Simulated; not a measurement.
# F8Na2Au2, a composed functional: a self-consistent calculation at fixed positions

Program: an electronic-structure code (development build), plane waves with its own PAW datasets. The cell matches entry 1510141 of the Crystallography Open Database, at 0.998 times its volume per atom.

## Input

Lengths are in Å, energies in eV and positions fractional. Keys for the starting density, mixing and convergence are left out.

```yaml
crystal:
  lattice:
    - [0.0, 5.636517, 0.0]
    - [5.636517, 0.0, 0.0]
    - [2.818258, 2.818258, -5.241761]
  atoms:
    - { symbol: F, position: [0.812, 0.312, 0.73] }
    - { symbol: F, position: [0.312, 0.458, 0.73] }
    - { symbol: F, position: [0.458, 0.958, 0.73] }
    - { symbol: F, position: [0.958, 0.812, 0.73] }
    - { symbol: F, position: [0.688, 0.542, 0.27] }
    - { symbol: F, position: [0.188, 0.688, 0.27] }
    - { symbol: F, position: [0.042, 0.188, 0.27] }
    - { symbol: F, position: [0.542, 0.042, 0.27] }
    - { symbol: Na, position: [0.25, 0.25, 0.5] }
    - { symbol: Na, position: [0.75, 0.75, 0.5] }
    - { symbol: Au, position: [0.5, 0.0, 0.0] }
    - { symbol: Au, position: [0.0, 0.5, 0.0] }
kpoints:
  mp_grid: { grid: [4, 4, 4], shift: [0.0, 0.0, 0.0] }
magnetization:
  spin_polarized: false
scf:
  occupations: { method: cold, width: 0.1652 }
  lower_state_search: "off"
hamiltonian:
  pseudopotentials: { kind: paw }
  xc: { exchange: r2scan, correlation: pbe }
basis:
  ecutwfc: 500
```

## Result

- Free energy: -35778.3266 eV per cell, -2981.5272 eV per atom (its zero depends on the PAW datasets)
- Energy extrapolated to zero smearing: -35778.3266 eV per cell
- Valence electrons: 112
- k-points at the start of the run: 13
- Spin: not polarised

Electrons near each atom are the smooth valence density's integral over a sphere (radii in Å: F 0.96, Na 1.40, Au 1.40). The spheres may overlap, only waves up to 11 Å⁻¹ are summed, and the values aren't ionic charges.

| Atom | Electrons |
|---|---|
| F 1 | 6.71 |
| F 2 | 6.71 |
| F 3 | 6.71 |
| F 4 | 6.71 |
| F 5 | 6.71 |
| F 6 | 6.71 |
| F 7 | 6.71 |
| F 8 | 6.71 |
| Na 9 | 8.30 |
| Na 10 | 8.30 |
| Au 11 | 17.88 |
| Au 12 | 17.88 |

Long-wave Fourier components of the smooth valence density, as the integral over the cell of the density times exp(-iG·r), in electrons:

| h k l | d, Å | Re | Im |
|---|---|---|---|
| 0 0 1 | 5.242 | 9.09 | 0.00 |
| 1 1 1 | 3.986 | -22.9 | 0.00 |
| 1 -1 0 | 3.986 | -22.9 | 0.00 |
| 1 1 0 | 3.173 | -36.6 | 0.00 |
| 1 1 2 | 3.173 | -36.6 | 0.00 |
| 1 -1 1 | 3.173 | -36.6 | 0.00 |
| 1 -1 -1 | 3.173 | -36.6 | 0.00 |
| 0 2 1 | 2.818 | 9.02 | 0.00 |
| 2 0 1 | 2.818 | 9.02 | 0.00 |
| 0 0 2 | 2.621 | -6.05 | 0.00 |
| 0 2 2 | 2.482 | 9.64 | 0.00 |
| 2 0 2 | 2.482 | 9.64 | 0.00 |
| 0 2 0 | 2.482 | 9.64 | 0.00 |
| 2 0 0 | 2.482 | 9.64 | 0.00 |

This state isn't known to be the ground state.
